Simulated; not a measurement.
# F6CaTl, PBE: a self-consistent calculation at fixed positions

Program: an electronic-structure code (development build), plane waves with its own PAW datasets. The cell is a known structure type with other elements put in, then strained and with its atoms displaced. It was generated, and needn't be a real material.

## Input

Lengths are in Å, energies in eV and positions fractional. Keys for the starting density, mixing and convergence are left out.

```yaml
crystal:
  lattice:
    - [0.074378, 4.098779, 4.213703]
    - [4.204186, 0.067525, 4.220556]
    - [4.237506, 4.138952, 0.034205]
  atoms:
    - { symbol: F, position: [0.750241, 0.237193, 0.248855] }
    - { symbol: F, position: [0.25863, 0.750959, 0.256213] }
    - { symbol: F, position: [0.256733, 0.750352, 0.757065] }
    - { symbol: F, position: [0.759711, 0.228812, 0.749273] }
    - { symbol: F, position: [0.251065, 0.256498, 0.750187] }
    - { symbol: F, position: [0.75177, 0.757543, 0.256394] }
    - { symbol: Ca, position: [0.493869, 0.513131, 0.509104] }
    - { symbol: Tl, position: [0.008826, 0.988582, 0.001432] }
kpoints:
  mp_grid: { grid: [4, 4, 4], shift: [0.5, 0.0, 0.0] }
magnetization:
  spin_polarized: false
scf:
  occupations: { method: fermi_dirac, width: 0.1009 }
  lower_state_search: "off"
hamiltonian:
  pseudopotentials: { kind: paw }
  xc: pbe
basis:
  ecutwfc: 420
```

## Result

- Free energy: -18111.5206 eV per cell, -2263.9401 eV per atom (its zero depends on the PAW datasets)
- Energy extrapolated to zero smearing: -18111.4230 eV per cell
- Valence electrons: 65
- k-points at the start of the run: 32
- Spin: not polarised

Electrons near each atom are the smooth valence density's integral over a sphere (radii in Å: F 0.96, Ca 1.40, Tl 1.40). The spheres may overlap, only waves up to 11 Å⁻¹ are summed, and the values aren't ionic charges.

| Atom | Electrons |
|---|---|
| F 1 | 6.65 |
| F 2 | 6.71 |
| F 3 | 6.73 |
| F 4 | 6.70 |
| F 5 | 6.66 |
| F 6 | 6.70 |
| Ca 7 | 9.11 |
| Tl 8 | 11.56 |

Long-wave Fourier components of the smooth valence density, as its integral over the cell times exp(-iG·r), in electrons:

| h k l | d, Å | Re | Im |
|---|---|---|---|
| 1 1 1 | 4.866 | 2.38 | 0.81 |
| 0 0 1 | 4.814 | 1.82 | 0.35 |
| 0 1 0 | 4.760 | 3.47 | 1.36 |
| 1 0 0 | 4.751 | 1.79 | -0.80 |
| 1 1 0 | 4.200 | 28.2 | 0.79 |
| 0 1 1 | 4.182 | 28.1 | -0.92 |
| 1 0 1 | 4.084 | 27.9 | -0.62 |
| 1 2 1 | 2.978 | 1.37 | 0.93 |
| 1 1 2 | 2.961 | 1.42 | -1.40 |
| 1 0 -1 | 2.949 | 1.36 | -0.30 |
| 2 1 1 | 2.937 | 1.37 | 0.71 |
| 0 1 -1 | 2.919 | 1.33 | 0.39 |
| 1 -1 0 | 2.885 | 1.32 | 2.17 |
| 1 2 2 | 2.544 | -1.89 | 1.40 |

This state isn't known to be the ground state.
